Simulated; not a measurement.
# Y2Ge2Ti2, r2SCAN: a self-consistent calculation at fixed positions

Program: an electronic-structure code (development build), plane waves with its own PAW datasets. The cell is strained, with displaced atoms. It was generated, and needn't be a real material.

## Input

Lengths are in Å, energies in eV and positions fractional. Keys for the starting density, mixing and convergence are left out.

```yaml
crystal:
  lattice:
    - [3.925982, 0.095732, 0.041793]
    - [0.095732, 3.924261, 0.083687]
    - [0.078755, 0.157701, 7.460864]
  atoms:
    - { symbol: "Y", position: [0.224649, 0.172091, 0.648346] }
    - { symbol: "Y", position: [0.7965, 0.772892, 0.325341] }
    - { symbol: Ge, position: [0.308195, 0.212525, 0.256796] }
    - { symbol: Ge, position: [0.802327, 0.755017, 0.729008] }
    - { symbol: Ti, position: [0.782392, 0.285501, 0.017714] }
    - { symbol: Ti, position: [0.259858, 0.806807, 0.030485] }
kpoints:
  mp_grid: { grid: [5, 5, 3], shift: [0.0, 0.0, 0.0] }
magnetization:
  spin_polarized: false
scf:
  occupations: { method: tetrahedron }
  lower_state_search: "off"
hamiltonian:
  pseudopotentials: { kind: paw }
  xc: r2scan
basis:
  ecutwfc: 500
```

## Result

- Free energy: -21335.9178 eV per cell, -3555.9863 eV per atom (its zero depends on the PAW datasets)
- Valence electrons: 74
- k-points at the start of the run: 38
- Spin: not polarised

Electrons near each atom are the smooth valence density's integral over a sphere (radii in Å: Y 1.40, Ge 1.40, Ti 1.40). The spheres may overlap, only waves up to 11 Å⁻¹ are summed, and the values aren't ionic charges.

| Atom | Electrons |
|---|---|
| Y 1 | 9.07 |
| Y 2 | 9.18 |
| Ge 3 | 13.56 |
| Ge 4 | 13.33 |
| Ti 5 | 11.02 |
| Ti 6 | 11.08 |

Long-wave Fourier components of the smooth valence density, as its integral over the cell times exp(-iG·r), in electrons:

| h k l | d, Å | Re | Im |
|---|---|---|---|
| 0 0 1 | 7.455 | 9.32 | -4.23 |
| 1 0 0 | 3.922 | 3.95 | -0.18 |
| 0 1 0 | 3.918 | 8.40 | 0.74 |
| 0 0 2 | 3.727 | -11.1 | -8.05 |
| 0 1 1 | 3.529 | -11.6 | -1.89 |
| 1 0 1 | 3.499 | -10.8 | 6.30 |
| 1 0 -1 | 3.443 | 9.73 | -6.27 |
| 0 1 -1 | 3.410 | 9.10 | 0.10 |
| 1 1 0 | 2.841 | -13.9 | -1.97 |
| 0 1 2 | 2.759 | -6.34 | -4.18 |
| 1 0 2 | 2.729 | -5.64 | -1.81 |
| 1 -1 0 | 2.708 | 12.4 | -12.1 |
| 1 1 1 | 2.695 | 18.6 | -5.55 |
| 1 0 -2 | 2.676 | 6.14 | -0.05 |

This state isn't known to be the ground state.
